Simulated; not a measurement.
# Cu2CaS2Cd, a composed functional: a self-consistent calculation at fixed positions

Program: an electronic-structure code (development build), plane waves with its own PAW datasets. The cell is a crystal's, with a point defect. It was generated, and needn't be a real material.

## Input

Lengths are in Å, energies in eV and positions fractional. Keys for the starting density, mixing and convergence are left out.

```yaml
crystal:
  lattice:
    - [2.129649, 3.827509, -0.082781]
    - [-2.069116, 3.79256, -0.104947]
    - [0.036697, -0.17944, 7.1991]
  atoms:
    - { symbol: Cu, position: [0.374295, 0.343406, 0.380444], spin: 1.0 }
    - { symbol: Cu, position: [0.710227, 0.628632, 0.634445], spin: 1.0 }
    - { symbol: Ca, position: [0.022323, 0.040438, 0.005819] }
    - { symbol: S, position: [0.288546, 0.339357, 0.753347] }
    - { symbol: S, position: [0.636344, 0.663385, 0.257924] }
    - { symbol: Cd, position: [0.014405, 0.872405, 0.558944] }
kpoints:
  mp_grid: { grid: [3, 3, 2], shift: [0, 0, 0] }
magnetization:
  spin_polarized: true
scf:
  occupations: { method: gaussian, width: 0.2717 }
hamiltonian:
  pseudopotentials: { kind: paw }
  xc: { exchange: pbesol, correlation: pbesol, exx: { coeff: 0.433 } }
basis:
  ecutwfc: 420
```

## Result

The hybrid ran on the mesh above. Its free energy and density were then corrected to a 5×5×3 mesh, by adding the change that a PBEsol run showed between the two meshes.

- Free energy: -25032.2331 eV per cell, -4172.0389 eV per atom (its zero depends on the PAW datasets)
- Valence electrons: 80
- k-points at the start of the run: 10
- Spin: collinear, with every site's spin moment under 0.01 μB

Electrons near each atom are the smooth valence density's integral over a sphere (radii in Å: Cu 1.40, Ca 1.40, S 1.32, Cd 1.40). The spheres may overlap, only waves up to 11 Å⁻¹ are summed, and the values aren't ionic charges.

| Atom | Electrons |
|---|---|
| Cu 1 | 18.52 |
| Cu 2 | 18.79 |
| Ca 3 | 8.31 |
| S 4 | 5.41 |
| S 5 | 5.29 |
| Cd 6 | 19.16 |

Long-wave Fourier components of the smooth valence density, as its integral over the cell times exp(-iG·r), in electrons:

| h k l | d, Å | Re | Im |
|---|---|---|---|
| 0 0 1 | 7.192 | -33.9 | 7.51 |
| 1 1 0 | 3.806 | 2.43 | 8.71 |
| 1 0 0 | 3.702 | 3.30 | 1.09 |
| 0 1 0 | 3.651 | -6.64 | 7.51 |
| 0 0 2 | 3.596 | 9.76 | -10.0 |
| 1 1 -1 | 3.435 | -8.18 | -12.0 |
| 1 0 -1 | 3.311 | 15.7 | -12.5 |
| 0 1 -1 | 3.300 | 25.1 | -10.5 |
| 1 1 1 | 3.297 | 14.2 | -14.6 |
| 1 0 1 | 3.273 | -9.69 | 8.93 |
| 0 1 1 | 3.212 | -5.88 | -7.89 |
| 1 1 -2 | 2.681 | 34.2 | 9.14 |
| 0 1 -2 | 2.606 | -13.3 | 7.57 |
| 1 0 -2 | 2.598 | -6.84 | 11.6 |

This state isn't known to be the ground state.
